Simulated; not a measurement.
# Pb4W3, PBE: a self-consistent calculation at fixed positions

Program: an electronic-structure code (development build), plane waves with its own PAW datasets. The cell is a crystal's, with a point defect. It was generated, and needn't be a real material.

## Input

Lengths are in Å, energies in eV and positions fractional. Keys for the starting density, mixing and convergence are left out.

```yaml
crystal:
  lattice:
    - [4.86423, 0.036761, 0.039905]
    - [0.071628, 4.870113, 4.238525]
    - [-0.001894, -4.900463, 4.27326]
  atoms:
    - { symbol: Pb, position: [0.97019, 0.985693, 0.978712] }
    - { symbol: Pb, position: [0.982191, 0.470631, 0.491839] }
    - { symbol: Pb, position: [0.504501, 0.733357, 0.265237] }
    - { symbol: Pb, position: [0.494054, 0.224591, 0.770856] }
    - { symbol: W, position: [0.921376, 0.041739, 0.512356] }
    - { symbol: W, position: [0.420986, 0.205737, 0.186913] }
    - { symbol: W, position: [0.496999, 0.729248, 0.738755] }
kpoints:
  mp_grid: { grid: [4, 3, 3], shift: [0.5, 0.0, 0.5] }
magnetization:
  spin_polarized: false
scf:
  occupations: { method: gaussian, width: 0.0455 }
  lower_state_search: "off"
hamiltonian:
  pseudopotentials: { kind: paw }
  xc: pbe
basis:
  ecutwfc: 420
```

## Result

- Free energy: -78767.8199 eV per cell, -11252.5457 eV per atom (its zero depends on the PAW datasets)
- Energy extrapolated to zero smearing: -78767.8123 eV per cell
- Valence electrons: 98
- k-points at the start of the run: 18
- Spin: not polarised

Electrons near each atom are the smooth valence density's integral over a sphere (radii in Å: Pb 1.40, W 1.40). The spheres may overlap, only waves up to 11 Å⁻¹ are summed, and the values aren't ionic charges.

| Atom | Electrons |
|---|---|
| Pb 1 | 12.05 |
| Pb 2 | 12.02 |
| Pb 3 | 11.97 |
| Pb 4 | 12.13 |
| W 5 | 12.02 |
| W 6 | 12.02 |
| W 7 | 11.92 |

Long-wave Fourier components of the smooth valence density, as its integral over the cell times exp(-iG·r), in electrons:

| h k l | d, Å | Re | Im |
|---|---|---|---|
| 0 0 1 | 6.441 | -7.83 | 2.80 |
| 0 1 0 | 6.394 | 14.1 | -3.82 |
| 0 1 -1 | 4.885 | 11.3 | -2.91 |
| 1 0 0 | 4.863 | -10.9 | 2.90 |
| 0 1 1 | 4.255 | 12.5 | -0.01 |
| 1 1 0 | 3.913 | 2.76 | -0.74 |
| 1 0 1 | 3.886 | -15.0 | -5.83 |
| 1 0 -1 | 3.877 | -7.21 | -5.23 |
| 1 -1 0 | 3.830 | 9.66 | 8.05 |
| 1 1 -1 | 3.473 | 9.11 | 1.22 |
| 1 -1 1 | 3.421 | 11.7 | -12.1 |
| 1 1 1 | 3.229 | 1.68 | 13.3 |
| 0 0 2 | 3.220 | -5.27 | -1.51 |
| 0 2 0 | 3.197 | -7.46 | -9.96 |

This state isn't known to be the ground state.
